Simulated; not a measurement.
# O6CrCePbZr, LDA: a self-consistent calculation at fixed positions

Program: an electronic-structure code (development build), plane waves with its own PAW datasets. The cell is a stack of two films. It was generated, and needn't be a real material.

## Input

Lengths are in Å, energies in eV and positions fractional. Keys for the starting density, mixing and convergence are left out.

```yaml
crystal:
  lattice:
    - [3.913565, -0.041919, 0.018126]
    - [-0.042094, 3.920127, 0.027632]
    - [0.041639, 0.063216, 9.293905]
  atoms:
    - { symbol: O, position: [0.286241, 0.158786, 0.290464] }
    - { symbol: O, position: [0.714547, 0.174514, 0.101491] }
    - { symbol: O, position: [0.274369, 0.675607, 0.109316] }
    - { symbol: Cr, position: [0.255569, 0.159711, 0.100323] }
    - { symbol: Ce, position: [0.743713, 0.683514, 0.292936] }
    - { symbol: Pb, position: [0.537758, 0.021571, 0.5578] }
    - { symbol: O, position: [0.046526, 0.518935, 0.582957] }
    - { symbol: O, position: [0.065408, 0.013666, 0.818342] }
    - { symbol: O, position: [0.549119, 0.501381, 0.821576] }
    - { symbol: Zr, position: [0.079596, 0.502702, 0.825386] }
kpoints:
  mp_grid: { grid: [5, 5, 2], shift: [0.5, 0.0, 0.5] }
magnetization:
  spin_polarized: false
scf:
  occupations: { method: fermi_dirac }
  lower_state_search: "off"
hamiltonian:
  pseudopotentials: { kind: paw }
  xc: lda
basis:
  ecutwfc: 420
```

## Result

- Free energy: -28736.1544 eV per cell, -2873.6154 eV per atom (its zero depends on the PAW datasets)
- Energy extrapolated to zero smearing: -28735.9616 eV per cell
- Valence electrons: 88
- k-points at the start of the run: 25
- Spin: not polarised

Electrons near each atom are the smooth valence density's integral over a sphere (radii in Å: O 0.95, Cr 1.40, Ce 1.40, Pb 1.40, Zr 1.40). The spheres may overlap, only waves up to 11 Å⁻¹ are summed, and the values aren't ionic charges.

| Atom | Electrons |
|---|---|
| O 1 | 5.64 |
| O 2 | 5.63 |
| O 3 | 5.63 |
| Cr 4 | 14.63 |
| Ce 5 | 9.28 |
| Pb 6 | 11.81 |
| O 7 | 5.47 |
| O 8 | 5.75 |
| O 9 | 5.78 |
| Zr 10 | 10.95 |

Long-wave Fourier components of the smooth valence density, as its integral over the cell times exp(-iG·r), in electrons:

| h k l | d, Å | Re | Im |
|---|---|---|---|
| 0 0 1 | 9.293 | 8.52 | -2.98 |
| 0 0 2 | 4.646 | -6.69 | -10.9 |
| 0 1 0 | 3.919 | 2.48 | -8.20 |
| 1 0 0 | 3.913 | -1.46 | -12.5 |
| 0 1 1 | 3.629 | -5.93 | -16.2 |
| 1 0 1 | 3.618 | 3.25 | -3.59 |
| 1 0 -1 | 3.594 | 6.75 | -18.2 |
| 0 1 -1 | 3.593 | 0.77 | 2.09 |
| 0 0 3 | 3.098 | -18.8 | -2.51 |
| 0 1 2 | 3.017 | 0.14 | -13.8 |
| 1 0 2 | 3.007 | -12.5 | 6.45 |
| 1 0 -2 | 2.979 | 0.84 | -6.05 |
| 0 1 -2 | 2.975 | 15.3 | 6.96 |
| 1 -1 0 | 2.799 | -1.17 | -4.61 |

This state isn't known to be the ground state.
